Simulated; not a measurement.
# Al2H2, PBEsol: a self-consistent calculation at fixed positions

Program: an electronic-structure code (development build), plane waves with its own PAW datasets. The cell is a known structure type with other elements put in, then strained and with its atoms displaced. It was generated, and needn't be a real material.

## Input

Lengths are in Å, energies in eV and positions fractional. Keys for the starting density, mixing and convergence are left out.

```yaml
crystal:
  lattice:
    - [2.929618, -0.03206, 0.022498]
    - [-1.492574, 2.615891, -0.008113]
    - [0.036, 0.005795, 4.84905]
  atoms:
    - { symbol: Al, position: [0.310885, 0.635096, 0.007898] }
    - { symbol: Al, position: [0.686449, 0.360703, 0.536923] }
    - { symbol: H, position: [0.364986, 0.661861, 0.431512] }
    - { symbol: H, position: [0.677518, 0.363446, 0.871283] }
kpoints:
  mp_grid: { grid: [7, 7, 4], shift: [0.0, 0.5, 0.5] }
magnetization:
  spin_polarized: false
scf:
  occupations: { method: cold, width: 0.1302 }
  lower_state_search: "off"
hamiltonian:
  pseudopotentials: { kind: paw }
  xc: pbesol
basis:
  ecutwfc: 420
```

## Result

- Free energy: -1078.4911 eV per cell, -269.6228 eV per atom (its zero depends on the PAW datasets)
- Energy extrapolated to zero smearing: -1078.4908 eV per cell
- Valence electrons: 8
- k-points at the start of the run: 98
- Spin: not polarised

Electrons near each atom are the smooth valence density's integral over a sphere (radii in Å: Al 1.40, H 0.66). The spheres may overlap, only waves up to 11 Å⁻¹ are summed, and the values aren't ionic charges.

| Atom | Electrons |
|---|---|
| Al 1 | 2.31 |
| Al 2 | 2.54 |
| H 3 | 0.73 |
| H 4 | 0.78 |

Long-wave Fourier components of the smooth valence density, as its integral over the cell times exp(-iG·r), in electrons:

| h k l | d, Å | Re | Im |
|---|---|---|---|
| 0 0 1 | 4.849 | -0.14 | 0.55 |
| 0 1 0 | 2.599 | -0.96 | 0.04 |
| 1 -1 0 | 2.576 | -0.52 | 0.00 |
| 1 0 0 | 2.529 | -0.70 | 0.11 |
| 0 0 2 | 2.424 | 0.41 | 0.93 |
| 0 1 1 | 2.293 | 0.50 | -0.85 |
| 0 1 -1 | 2.288 | -0.45 | -0.53 |
| 1 -1 1 | 2.286 | 0.55 | -0.91 |
| 1 -1 -1 | 2.264 | -0.56 | -0.73 |
| 1 0 1 | 2.255 | -0.32 | 0.70 |
| 1 0 -1 | 2.229 | 0.66 | 0.79 |
| 1 -1 2 | 1.776 | 0.20 | 0.04 |
| 0 1 2 | 1.775 | 0.14 | -0.22 |
| 0 1 -2 | 1.771 | -0.03 | 0.72 |

This state isn't known to be the ground state.
